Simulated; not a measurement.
# Pb2P6, PBE: a self-consistent calculation at fixed positions

Program: an electronic-structure code (development build), plane waves with its own PAW datasets. The cell is a known structure type with other elements put in, then strained and with its atoms displaced. It was generated, and needn't be a real material.

## Input

Lengths are in Å, energies in eV and positions fractional. Keys for the starting density, mixing and convergence are left out.

```yaml
crystal:
  lattice:
    - [5.557614, 0.080709, -0.093437]
    - [0.080709, 5.310949, 0.012525]
    - [-0.093437, 0.012525, 5.510232]
  atoms:
    - { symbol: Pb, position: [0.999437, 0.994135, 0.004482] }
    - { symbol: Pb, position: [0.507781, 0.485495, 0.494799] }
    - { symbol: P, position: [0.277696, 0.978615, 0.48945] }
    - { symbol: P, position: [0.504737, 0.718796, 0.01617] }
    - { symbol: P, position: [0.733642, 0.021603, 0.497062] }
    - { symbol: P, position: [0.504075, 0.249393, 0.014173] }
    - { symbol: P, position: [0.006681, 0.487489, 0.749642] }
    - { symbol: P, position: [0.001662, 0.481395, 0.263736] }
kpoints:
  mp_grid: { grid: [3, 4, 3], shift: [0.5, 0.0, 0.0] }
magnetization:
  spin_polarized: false
scf:
  occupations: { method: fermi_dirac }
  lower_state_search: "off"
hamiltonian:
  pseudopotentials: { kind: paw }
  xc: pbe
basis:
  ecutwfc: 420
```

## Result

- Free energy: -28340.4959 eV per cell, -3542.5620 eV per atom (its zero depends on the PAW datasets)
- Energy extrapolated to zero smearing: -28340.4060 eV per cell
- Valence electrons: 58
- k-points at the start of the run: 19
- Spin: not polarised

Electrons near each atom are the smooth valence density's integral over a sphere (radii in Å: Pb 1.40, P 1.39). The spheres may overlap, only waves up to 11 Å⁻¹ are summed, and the values aren't ionic charges.

| Atom | Electrons |
|---|---|
| Pb 1 | 11.96 |
| Pb 2 | 12.03 |
| P 3 | 4.10 |
| P 4 | 4.13 |
| P 5 | 4.14 |
| P 6 | 4.15 |
| P 7 | 4.07 |
| P 8 | 4.09 |

Long-wave Fourier components of the smooth valence density, as its integral over the cell times exp(-iG·r), in electrons:

| h k l | d, Å | Re | Im |
|---|---|---|---|
| 1 0 0 | 5.553 | -1.01 | 0.64 |
| 0 0 1 | 5.508 | -0.33 | -1.68 |
| 0 1 0 | 5.309 | -0.68 | -1.36 |
| 1 0 -1 | 3.979 | 14.0 | -0.92 |
| 1 1 0 | 3.896 | 13.8 | 0.43 |
| 1 0 1 | 3.846 | 13.7 | 0.28 |
| 0 1 1 | 3.833 | 12.9 | 1.00 |
| 0 1 -1 | 3.812 | 13.0 | 1.29 |
| 1 -1 0 | 3.782 | 12.2 | -0.96 |
| 1 1 -1 | 3.211 | 0.79 | 0.56 |
| 1 -1 -1 | 3.157 | 1.76 | 1.19 |
| 1 1 1 | 3.151 | 0.32 | -0.50 |
| 1 -1 1 | 3.079 | 1.50 | 0.23 |
| 2 0 0 | 2.777 | 16.5 | -0.73 |

This state isn't known to be the ground state.
